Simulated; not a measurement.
# Pb8Pt2, PBE: a self-consistent calculation at fixed positions

Program: an electronic-structure code (development build), plane waves with its own PAW datasets. The cell matches entry 1539051 of the Crystallography Open Database, at 1.026 times its volume per atom.

## Input

Lengths are in Å, energies in eV and positions fractional. Keys for the starting density, mixing and convergence are left out.

```yaml
crystal:
  lattice:
    - [6.722291, 0.0, 0.0]
    - [0.0, 6.722291, 0.0]
    - [0.0, 0.0, 6.030291]
  atoms:
    - { symbol: Pb, position: [0.175, 0.675, 0.255] }
    - { symbol: Pb, position: [0.325, 0.175, 0.255] }
    - { symbol: Pb, position: [0.825, 0.325, 0.255] }
    - { symbol: Pb, position: [0.675, 0.825, 0.255] }
    - { symbol: Pb, position: [0.175, 0.325, 0.745] }
    - { symbol: Pb, position: [0.325, 0.825, 0.745] }
    - { symbol: Pb, position: [0.825, 0.675, 0.745] }
    - { symbol: Pb, position: [0.675, 0.175, 0.745] }
    - { symbol: Pt, position: [0.0, 0.0, 0.0] }
    - { symbol: Pt, position: [0.5, 0.5, 0.0] }
kpoints:
  mp_grid: { grid: [3, 3, 3], shift: [0.5, 0.5, 0.0] }
magnetization:
  spin_polarized: false
scf:
  occupations: { method: fermi_dirac, width: 0.0102 }
  lower_state_search: "off"
hamiltonian:
  pseudopotentials: { kind: paw }
  xc: pbe
basis:
  ecutwfc: 420
```

## Result

- Free energy: -120298.5638 eV per cell, -12029.8564 eV per atom (its zero depends on the PAW datasets)
- Energy extrapolated to zero smearing: -120298.5616 eV per cell
- Valence electrons: 148
- k-points at the start of the run: 6
- Spin: not polarised

Electrons near each atom are the smooth valence density's integral over a sphere (radii in Å: Pb 1.40, Pt 1.40). The spheres may overlap, only waves up to 11 Å⁻¹ are summed, and the values aren't ionic charges.

| Atom | Electrons |
|---|---|
| Pb 1 | 12.01 |
| Pb 2 | 12.01 |
| Pb 3 | 12.01 |
| Pb 4 | 12.01 |
| Pb 5 | 12.01 |
| Pb 6 | 12.01 |
| Pb 7 | 12.01 |
| Pb 8 | 12.01 |
| Pt 9 | 16.97 |
| Pt 10 | 16.97 |

Long-wave Fourier components of the smooth valence density, as the integral over the cell of the density times exp(-iG·r), in electrons:

| h k l | d, Å | Re | Im |
|---|---|---|---|
| 0 0 1 | 6.030 | 28.7 | 0.00 |
| 1 1 0 | 4.753 | 11.8 | 0.00 |
| 1 -1 0 | 4.753 | 11.8 | 0.00 |
| 1 1 1 | 3.733 | 26.3 | 0.00 |
| 1 1 -1 | 3.733 | 26.3 | 0.00 |
| 1 -1 1 | 3.733 | 26.3 | 0.00 |
| 1 -1 -1 | 3.733 | 26.3 | 0.00 |
| 0 2 0 | 3.361 | -15.1 | 0.00 |
| 2 0 0 | 3.361 | -15.1 | 0.00 |
| 0 0 2 | 3.015 | -38.0 | 0.00 |
| 0 2 1 | 2.936 | 22.4 | 0.00 |
| 0 2 -1 | 2.936 | 22.4 | 0.00 |
| 2 0 1 | 2.936 | 22.4 | 0.00 |
| 2 0 -1 | 2.936 | 22.4 | 0.00 |

This state isn't known to be the ground state.
